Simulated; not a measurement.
# F6KAgCs2, PBE: a self-consistent calculation at fixed positions

Program: an electronic-structure code (development build), plane waves with its own PAW datasets. The cell is a slab in vacuum. It was generated, and needn't be a real material.

## Input

Lengths are in Å, energies in eV and positions fractional. Keys for the starting density, mixing and convergence are left out.

```yaml
crystal:
  lattice:
    - [6.636213, 0.0, 0.0]
    - [3.326005, -5.730855, 0.0]
    - [0.0, 0.0, 15.592183]
  atoms:
    - { symbol: F, position: [0.497776, 0.063648, 0.276586] }
    - { symbol: F, position: [0.050666, 0.52482, 0.303084] }
    - { symbol: F, position: [0.908907, 0.359384, 0.133412] }
    - { symbol: F, position: [0.335233, 0.896467, 0.138112] }
    - { symbol: F, position: [0.402011, 0.322498, 0.138297] }
    - { symbol: F, position: [0.047117, 0.078713, 0.286851] }
    - { symbol: K, position: [0.504207, 0.573254, 0.04258] }
    - { symbol: Ag, position: [0.227382, 0.211899, 0.227393] }
    - { symbol: Cs, position: [0.551701, 0.542725, 0.297461] }
    - { symbol: Cs, position: [0.88324, 0.868872, 0.125088] }
kpoints:
  mp_grid: { grid: [3, 3, 1], shift: [0.0, 0.5, 0.0] }
magnetization:
  spin_polarized: false
scf:
  occupations: { method: fermi_dirac }
  lower_state_search: "off"
hamiltonian:
  pseudopotentials: { kind: paw }
  xc: pbe
basis:
  ecutwfc: 420
```

## Result

- Free energy: -25321.6965 eV per cell, -2532.1696 eV per atom (its zero depends on the PAW datasets)
- Energy extrapolated to zero smearing: -25321.5930 eV per cell
- Valence electrons: 88
- k-points at the start of the run: 5
- Spin: not polarised

Electrons near each atom are the smooth valence density's integral over a sphere (radii in Å: F 0.96, K 1.40, Ag 1.40, Cs 1.40). The spheres may overlap, only waves up to 11 Å⁻¹ are summed, and the values aren't ionic charges.

| Atom | Electrons |
|---|---|
| F 1 | 6.78 |
| F 2 | 6.61 |
| F 3 | 6.62 |
| F 4 | 6.66 |
| F 5 | 6.65 |
| F 6 | 6.63 |
| K 7 | 7.86 |
| Ag 8 | 18.52 |
| Cs 9 | 6.68 |
| Cs 10 | 6.67 |

Long-wave Fourier components of the smooth valence density, as the integral over the cell of the density times exp(-iG·r), in electrons:

| h k l | d, Å | Re | Im |
|---|---|---|---|
| 0 0 1 | 15.592 | 23.0 | -71.3 |
| 0 0 2 | 7.796 | -37.2 | -23.3 |
| 1 1 0 | 5.747 | -12.1 | -12.7 |
| 1 0 0 | 5.740 | -3.22 | -20.1 |
| 0 1 0 | 5.731 | -0.90 | -18.4 |
| 1 1 1 | 5.392 | -6.38 | 12.5 |
| 1 1 -1 | 5.392 | 13.7 | -19.8 |
| 1 0 1 | 5.386 | -25.8 | -3.66 |
| 1 0 -1 | 5.386 | 13.6 | -1.25 |
| 0 1 1 | 5.379 | -22.4 | -3.95 |
| 0 1 -1 | 5.379 | 17.5 | 3.05 |
| 0 0 3 | 5.197 | -5.10 | 12.4 |
| 1 1 2 | 4.626 | 18.0 | 6.44 |
| 1 1 -2 | 4.626 | 24.4 | 4.53 |

This state isn't known to be the ground state.
